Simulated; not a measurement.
# PdRb2Br6, a composed functional: a self-consistent calculation at fixed positions

Program: an electronic-structure code (development build), plane waves with its own PAW datasets. The cell is strained, with displaced atoms. It was generated, and needn't be a real material.

## Input

Lengths are in Å, energies in eV and positions fractional. Keys for the starting density, mixing and convergence are left out.

```yaml
crystal:
  lattice:
    - [-0.029449, 5.013418, 5.00558]
    - [4.946939, -0.007603, 4.983734]
    - [4.943918, 4.988551, -0.004582]
  atoms:
    - { symbol: Pd, position: [0.997099, 0.003086, 0.004861] }
    - { symbol: Rb, position: [0.250611, 0.266003, 0.230344] }
    - { symbol: Rb, position: [0.744843, 0.761772, 0.742926] }
    - { symbol: Br, position: [0.760891, 0.243251, 0.248413] }
    - { symbol: Br, position: [0.236387, 0.77046, 0.258983] }
    - { symbol: Br, position: [0.236948, 0.741771, 0.755599] }
    - { symbol: Br, position: [0.762054, 0.239512, 0.741377] }
    - { symbol: Br, position: [0.236806, 0.254076, 0.75602] }
    - { symbol: Br, position: [0.756149, 0.747508, 0.252032] }
kpoints:
  mp_grid: { grid: [2, 2, 2], shift: [0, 0, 0] }
magnetization:
  spin_polarized: false
scf:
  occupations: { method: methfessel_paxton, width: 0.0125 }
hamiltonian:
  pseudopotentials: { kind: paw }
  xc: { preset: r2scan0, exx: 0.219 }
basis:
  ecutwfc: 500
```

## Result

The hybrid ran on the mesh above. Its free energy and density were then corrected to a 3×3×3 mesh, by adding the change that an r2SCAN run showed between the two meshes.

- Free energy: -30304.3352 eV per cell, -3367.1484 eV per atom (its zero depends on the PAW datasets)
- Valence electrons: 78
- k-points at the start of the run: 8
- Spin: not polarised

Electrons near each atom are the smooth valence density's integral over a sphere (radii in Å: Pd 1.40, Rb 1.40, Br 1.40). The spheres may overlap, only waves up to 11 Å⁻¹ are summed, and the values aren't ionic charges.

| Atom | Electrons |
|---|---|
| Pd 1 | 17.38 |
| Rb 2 | 7.47 |
| Rb 3 | 7.46 |
| Br 4 | 6.14 |
| Br 5 | 6.11 |
| Br 6 | 6.09 |
| Br 7 | 6.10 |
| Br 8 | 6.12 |
| Br 9 | 6.11 |

Long-wave Fourier components of the smooth valence density, as its integral over the cell times exp(-iG·r), in electrons:

| h k l | d, Å | Re | Im |
|---|---|---|---|
| 1 0 0 | 5.788 | 17.9 | 0.30 |
| 0 1 0 | 5.754 | 16.3 | -0.30 |
| 0 0 1 | 5.750 | 16.0 | -0.42 |
| 1 1 1 | 5.742 | 14.5 | -0.47 |
| 1 0 1 | 5.005 | 12.2 | -1.60 |
| 1 1 0 | 4.997 | 12.1 | 1.03 |
| 0 1 1 | 4.960 | 11.9 | -1.69 |
| 2 1 1 | 3.542 | 15.2 | 0.49 |
| 1 -1 0 | 3.534 | 15.3 | 1.73 |
| 0 1 -1 | 3.530 | 15.1 | -1.05 |
| 1 0 -1 | 3.530 | 15.2 | -0.52 |
| 1 1 2 | 3.512 | 15.1 | -0.11 |
| 1 2 1 | 3.511 | 15.0 | -2.39 |
| 2 0 1 | 3.025 | 12.3 | 0.07 |

This state isn't known to be the ground state.
